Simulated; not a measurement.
# Si6Mg12, PBE: a self-consistent calculation at fixed positions

Program: an electronic-structure code (development build), plane waves with its own PAW datasets. The cell is a slab in vacuum. It was generated, and needn't be a real material.

## Input

Lengths are in Å, energies in eV and positions fractional. Keys for the starting density, mixing and convergence are left out.

```yaml
crystal:
  lattice:
    - [4.574445, 0.0, 0.0]
    - [1.853881, 3.790911, 0.0]
    - [0.0, 0.0, 31.94364]
  atoms:
    - { symbol: Si, position: [0.137944, 0.205954, 0.059841] }
    - { symbol: Si, position: [0.533209, 0.462046, 0.172747] }
    - { symbol: Si, position: [0.808219, 0.891301, 0.290382] }
    - { symbol: Si, position: [0.134067, 0.148326, 0.405404] }
    - { symbol: Si, position: [0.46188, 0.526569, 0.529962] }
    - { symbol: Si, position: [0.856873, 0.800094, 0.634846] }
    - { symbol: Mg, position: [0.524257, 0.487874, 0.093529] }
    - { symbol: Mg, position: [0.899716, 0.818774, 0.19496] }
    - { symbol: Mg, position: [0.194514, 0.091848, 0.317173] }
    - { symbol: Mg, position: [0.51621, 0.411804, 0.432657] }
    - { symbol: Mg, position: [0.785555, 0.824249, 0.542111] }
    - { symbol: Mg, position: [0.11924, 0.157261, 0.680222] }
    - { symbol: Mg, position: [0.775001, 0.883007, 0.029322] }
    - { symbol: Mg, position: [0.01307, 0.218114, 0.134234] }
    - { symbol: Mg, position: [0.373611, 0.458312, 0.263621] }
    - { symbol: Mg, position: [0.84299, 0.792485, 0.375293] }
    - { symbol: Mg, position: [0.084947, 0.183595, 0.504794] }
    - { symbol: Mg, position: [0.439439, 0.467253, 0.619594] }
kpoints:
  mp_grid: { grid: [5, 5, 1], shift: [0.5, 0.0, 0.0] }
magnetization:
  spin_polarized: false
scf:
  occupations: { method: fermi_dirac }
  lower_state_search: "off"
hamiltonian:
  pseudopotentials: { kind: paw }
  xc: pbe
basis:
  ecutwfc: 420
```

## Result

- Free energy: -26896.5487 eV per cell, -1494.2527 eV per atom (its zero depends on the PAW datasets)
- Energy extrapolated to zero smearing: -26896.4809 eV per cell
- Valence electrons: 144
- k-points at the start of the run: 13
- Spin: not polarised

Electrons near each atom are the smooth valence density's integral over a sphere (radii in Å: Si 1.40, Mg 1.40). The spheres may overlap, only waves up to 11 Å⁻¹ are summed, and the values aren't ionic charges.

| Atom | Electrons |
|---|---|
| Si 1 | 3.30 |
| Si 2 | 3.39 |
| Si 3 | 3.37 |
| Si 4 | 3.31 |
| Si 5 | 3.38 |
| Si 6 | 3.21 |
| Mg 7 | 9.09 |
| Mg 8 | 8.98 |
| Mg 9 | 9.08 |
| Mg 10 | 8.89 |
| Mg 11 | 9.12 |
| Mg 12 | 8.75 |
| Mg 13 | 8.80 |
| Mg 14 | 9.26 |
| Mg 15 | 9.01 |
| Mg 16 | 8.99 |
| Mg 17 | 8.98 |
| Mg 18 | 8.99 |

Long-wave Fourier components of the smooth valence density, as its integral over the cell times exp(-iG·r), in electrons:

| h k l | d, Å | Re | Im |
|---|---|---|---|
| 0 0 1 | 31.944 | -29.3 | -42.9 |
| 0 0 2 | 15.972 | 9.07 | -31.0 |
| 0 0 3 | 10.648 | 5.94 | -6.00 |
| 0 0 4 | 7.986 | -9.54 | -8.31 |
| 0 0 5 | 6.389 | -9.38 | -7.43 |
| 0 0 6 | 5.324 | 9.98 | -5.48 |
| 0 0 7 | 4.563 | -1.95 | 9.30 |
| 1 0 0 | 4.109 | 9.26 | 3.22 |
| 1 0 1 | 4.076 | 3.39 | 4.41 |
| 1 0 -1 | 4.076 | -3.23 | 11.3 |
| 0 0 8 | 3.993 | 0.35 | -24.1 |
| 1 0 2 | 3.980 | -1.67 | 14.5 |
| 1 0 -2 | 3.980 | -8.59 | 18.7 |
| 1 0 3 | 3.834 | 2.84 | -10.3 |

This state isn't known to be the ground state.
